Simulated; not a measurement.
# TiFeO2, PBE with spin-orbit coupling: a self-consistent calculation at fixed positions

Program: an electronic-structure code (development build), plane waves with its own PAW datasets. The cell is a known structure type with other elements put in, at an estimated volume. It was generated, and needn't be a real material.

## Input

Lengths are in Å, energies in eV and positions fractional. Keys for the starting density, mixing and convergence are left out.

```yaml
crystal:
  lattice:
    - [0.0, 2.90579763, 0.0]
    - [2.7858983, -1.45289932, 0.0]
    - [1.49794713, 0.0, -5.75068855]
  atoms:
    - { symbol: Ti, position: [0.5, 0.0, 0.5], spin: 1, spin_axis: [0.0, 1.0, 0.0] }
    - { symbol: Fe, position: [0.0, 0.0, 0.0], spin: 4, spin_axis: [0.0, 1.0, 0.0] }
    - { symbol: O, position: [0.416, 0.832, 0.857] }
    - { symbol: O, position: [0.584, 0.168, 0.143] }
kpoints:
  mp_grid: { grid: [7, 7, 3], shift: [0.0, 0.0, 0.0] }
magnetization:
  noncollinear: true
  spin_orbit: true
scf:
  occupations: { method: cold, width: 0.0198 }
hamiltonian:
  pseudopotentials: { kind: paw_fr }
  xc: pbe
basis:
  ecutwfc: 420
```

## Result

The moments were held by a constraint that the input above leaves out: spin_locking {"lock_directions": true}.

- Free energy: -8114.3363 eV per cell, -2028.5841 eV per atom (its zero depends on the PAW datasets)
- Energy extrapolated to zero smearing: -8114.3363 eV per cell
- Valence electrons: 40
- k-points at the start of the run: 44
- Spin: spinor wavefunctions
- Total spin moment of the cell: about (0.0, 2.5, 0.0) μB

Electrons near each atom are the smooth valence density's integral over a sphere (radii in Å: Ti 1.40, Fe 1.40, O 0.95). The spheres may overlap, only waves up to 11 Å⁻¹ are summed, and the values aren't ionic charges. The spin moments are the program's own, under a smooth weight round each atom that overlaps its neighbours', so an atom can show some of a neighbour's spin and they needn't add up to the total.

| Atom | Electrons | Spin moment (x, y, z), μB |
|---|---|---|
| Ti 1 | 10.92 | 0.00, 0.00, 0.00 |
| Fe 2 | 17.26 | 0.00, 2.19, 0.00 |
| O 3 | 5.81 | 0.00, 0.44, 0.00 |
| O 4 | 5.81 | 0.00, 0.44, 0.00 |

Long-wave Fourier components of the smooth valence density, as its integral over the cell times exp(-iG·r), in electrons:

| h k l | d, Å | Re | Im |
|---|---|---|---|
| 0 0 1 | 5.751 | 11.0 | 0.00 |
| 0 0 2 | 2.875 | 16.2 | 0.00 |
| 0 1 1 | 2.719 | 0.94 | 0.00 |
| 0 1 0 | 2.696 | 21.3 | 0.00 |
| 1 0 0 | 2.558 | -2.83 | 0.00 |
| 1 -1 0 | 2.558 | -2.83 | 0.00 |
| 1 0 1 | 2.448 | 14.9 | 0.00 |
| 1 -1 -1 | 2.448 | 14.9 | 0.00 |
| 0 1 2 | 2.273 | 8.23 | 0.00 |
| 1 -1 1 | 2.240 | 8.31 | 0.00 |
| 1 0 -1 | 2.240 | 8.31 | 0.00 |
| 0 1 -1 | 2.234 | 10.6 | 0.00 |
| 1 0 2 | 2.036 | 7.91 | 0.00 |
| 1 -1 -2 | 2.036 | 7.91 | 0.00 |
